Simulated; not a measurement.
# LiRhI6, PBE with spin-orbit coupling: a self-consistent calculation at fixed positions

Program: an electronic-structure code (development build), plane waves with its own PAW datasets. The cell is a known structure type with other elements put in, at an estimated volume. It was generated, and needn't be a real material.

## Input

Lengths are in Å, energies in eV and positions fractional. Keys for the starting density, mixing and convergence are left out.

```yaml
crystal:
  lattice:
    - [3.758994, 6.510763, 0.0]
    - [-3.758994, 6.510763, 0.0]
    - [0.0, -4.340508, 6.768342]
  atoms:
    - { symbol: Li, position: [0.5, 0.5, 0.5] }
    - { symbol: Rh, position: [0.0, 0.0, 0.0] }
    - { symbol: I, position: [0.2352, 0.8902, 0.7615] }
    - { symbol: I, position: [0.6361, 0.2352, 0.7615] }
    - { symbol: I, position: [0.8902, 0.6361, 0.7615] }
    - { symbol: I, position: [0.7648, 0.1098, 0.2385] }
    - { symbol: I, position: [0.3639, 0.7648, 0.2385] }
    - { symbol: I, position: [0.1098, 0.3639, 0.2385] }
kpoints:
  mp_grid: { grid: [3, 3, 3], shift: [0.0, 0.0, 0.0] }
magnetization:
  noncollinear: true
  spin_orbit: true
scf:
  occupations: { method: fermi_dirac }
hamiltonian:
  pseudopotentials: { kind: paw_fr }
  xc: pbe
basis:
  ecutwfc: 420
```

## Result

- Free energy: -51707.2982 eV per cell, -6463.4123 eV per atom (its zero depends on the PAW datasets)
- Energy extrapolated to zero smearing: -51707.1310 eV per cell
- Valence electrons: 122
- k-points at the start of the run: 27 (the crystal's symmetry wasn't imposed)
- Spin: spinor wavefunctions, with every site's spin moment under 0.01 μB

Electrons near each atom are the smooth valence density's integral over a sphere (radii in Å: Li 1.40, Rh 1.40, I 1.40). The spheres may overlap, only waves up to 11 Å⁻¹ are summed, and the values aren't ionic charges.

| Atom | Electrons |
|---|---|
| Li 1 | 2.36 |
| Rh 2 | 15.97 |
| I 3 | 15.00 |
| I 4 | 15.00 |
| I 5 | 15.00 |
| I 6 | 15.00 |
| I 7 | 15.00 |
| I 8 | 15.00 |

Long-wave Fourier components of the smooth valence density, as its integral over the cell times exp(-iG·r), in electrons:

| h k l | d, Å | Re | Im |
|---|---|---|---|
| 0 0 1 | 6.768 | 19.4 | 0.00 |
| 0 1 0 | 6.200 | 18.7 | 0.00 |
| 1 0 0 | 6.200 | 18.7 | 0.00 |
| 1 1 -1 | 6.200 | 18.7 | 0.00 |
| 0 1 -1 | 5.481 | 28.4 | 0.00 |
| 1 0 -1 | 5.481 | 28.4 | 0.00 |
| 1 1 0 | 5.481 | 28.4 | 0.00 |
| 0 1 1 | 4.003 | 5.34 | 0.00 |
| 1 0 1 | 4.003 | 5.34 | 0.00 |
| 1 1 -2 | 4.003 | 5.34 | 0.00 |
| 1 -1 0 | 3.759 | -19.0 | 0.00 |
| 1 2 -1 | 3.759 | -19.0 | 0.00 |
| 2 1 -1 | 3.759 | -19.0 | 0.00 |
| 0 1 -2 | 3.446 | 6.51 | 0.00 |

This state isn't known to be the ground state.
